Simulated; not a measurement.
# F10Li4Cr2, PBE +U: a self-consistent calculation at fixed positions

Program: an electronic-structure code (development build), plane waves with its own PAW datasets. The cell is a slab in vacuum. It was generated, and needn't be a real material.

## Input

Lengths are in Å, energies in eV and positions fractional. Keys for the starting density, mixing and convergence are left out.

```yaml
crystal:
  lattice:
    - [7.721343, 0.0, 0.0]
    - [3.812047, -8.246629, 0.0]
    - [0.0, 0.0, 13.048071]
  atoms:
    - { symbol: F, position: [0.774851, 0.490169, 0.109832] }
    - { symbol: F, position: [0.740132, 0.024281, 0.127991] }
    - { symbol: F, position: [0.998587, 0.164007, 0.169349] }
    - { symbol: F, position: [0.420874, 0.950919, 0.106666] }
    - { symbol: F, position: [0.511365, 0.358019, 0.070241] }
    - { symbol: F, position: [0.088552, 0.572329, 0.129127] }
    - { symbol: Li, position: [0.174949, 0.081974, 0.047771] }
    - { symbol: Li, position: [0.554044, 0.709727, 0.086526] }
    - { symbol: Li, position: [0.343202, 0.440306, 0.193151] }
    - { symbol: Li, position: [0.968319, 0.80539, 0.15308] }
    - { symbol: Cr, position: [0.76255, 0.26136, 0.120349], spin: 3.0 }
    - { symbol: Cr, position: [0.977312, 0.527432, 0.013388], spin: 3.0 }
    - { symbol: F, position: [0.094173, 0.861808, 0.028652] }
    - { symbol: F, position: [0.809594, 0.735953, 0.014628] }
    - { symbol: F, position: [0.415815, 0.659598, 0.200801] }
    - { symbol: F, position: [0.14498, 0.310851, 0.015045] }
kpoints:
  mp_grid: { grid: [3, 3, 1], shift: [0.5, 0.0, 0.0] }
magnetization:
  spin_polarized: true
scf:
  occupations: { method: fermi_dirac }
hamiltonian:
  pseudopotentials: { kind: paw }
  xc: pbe
  hubbard:
    projectors: all-electron-ortho-atomic
    sites: [{ species: Cr, l: d, u_eff: 3.27 }]
basis:
  ecutwfc: 420
```

## Result

- Free energy: -15661.2170 eV per cell, -978.8261 eV per atom (its zero depends on the PAW datasets)
- Energy extrapolated to zero smearing: -15661.0973 eV per cell
- Valence electrons: 110
- k-points at the start of the run: 5
- Spin: collinear
- Total spin moment of the cell: about 6.0 μB

Electrons near each atom are the smooth valence density's integral over a sphere (radii in Å: F 0.96, Li 1.40, Cr 1.40). The spheres may overlap, only waves up to 11 Å⁻¹ are summed, and the values aren't ionic charges. The spin moments are the program's own, from other spheres that don't overlap.

| Atom | Electrons | Spin moment, μB |
|---|---|---|
| F 1 | 6.67 | -0.05 |
| F 2 | 6.60 | -0.12 |
| F 3 | 6.73 | -0.03 |
| F 4 | 6.58 | -0.23 |
| F 5 | 6.70 | -0.03 |
| F 6 | 6.73 | -0.01 |
| Li 7 | 2.97 | 0.00 |
| Li 8 | 2.91 | 0.00 |
| Li 9 | 2.67 | 0.00 |
| Li 10 | 2.84 | 0.00 |
| Cr 11 | 13.55 | 2.58 |
| Cr 12 | 13.85 | 2.42 |
| F 13 | 6.56 | -0.23 |
| F 14 | 6.73 | 0.03 |
| F 15 | 6.60 | -0.14 |
| F 16 | 6.72 | 0.03 |

Long-wave Fourier components of the smooth valence density, as its integral over the cell times exp(-iG·r), in electrons:

| h k l | d, Å | Re | Im |
|---|---|---|---|
| 0 0 1 | 13.048 | 84.0 | -54.9 |
| 0 1 0 | 8.247 | -15.8 | -3.71 |
| 1 0 0 | 7.009 | 19.7 | 12.0 |
| 1 1 0 | 6.977 | 0.04 | -2.84 |
| 0 1 1 | 6.971 | -17.8 | 1.74 |
| 0 1 -1 | 6.971 | -8.36 | -6.98 |
| 0 0 2 | 6.524 | 30.5 | -68.7 |
| 1 0 1 | 6.174 | 27.4 | 8.81 |
| 1 0 -1 | 6.174 | 12.1 | 11.4 |
| 1 1 1 | 6.153 | -11.4 | -13.8 |
| 1 1 -1 | 6.153 | -4.92 | 12.4 |
| 0 1 2 | 5.117 | -17.5 | 5.85 |
| 0 1 -2 | 5.117 | -0.08 | -2.24 |
| 1 0 2 | 4.775 | 32.1 | -0.56 |

This state isn't known to be the ground state.
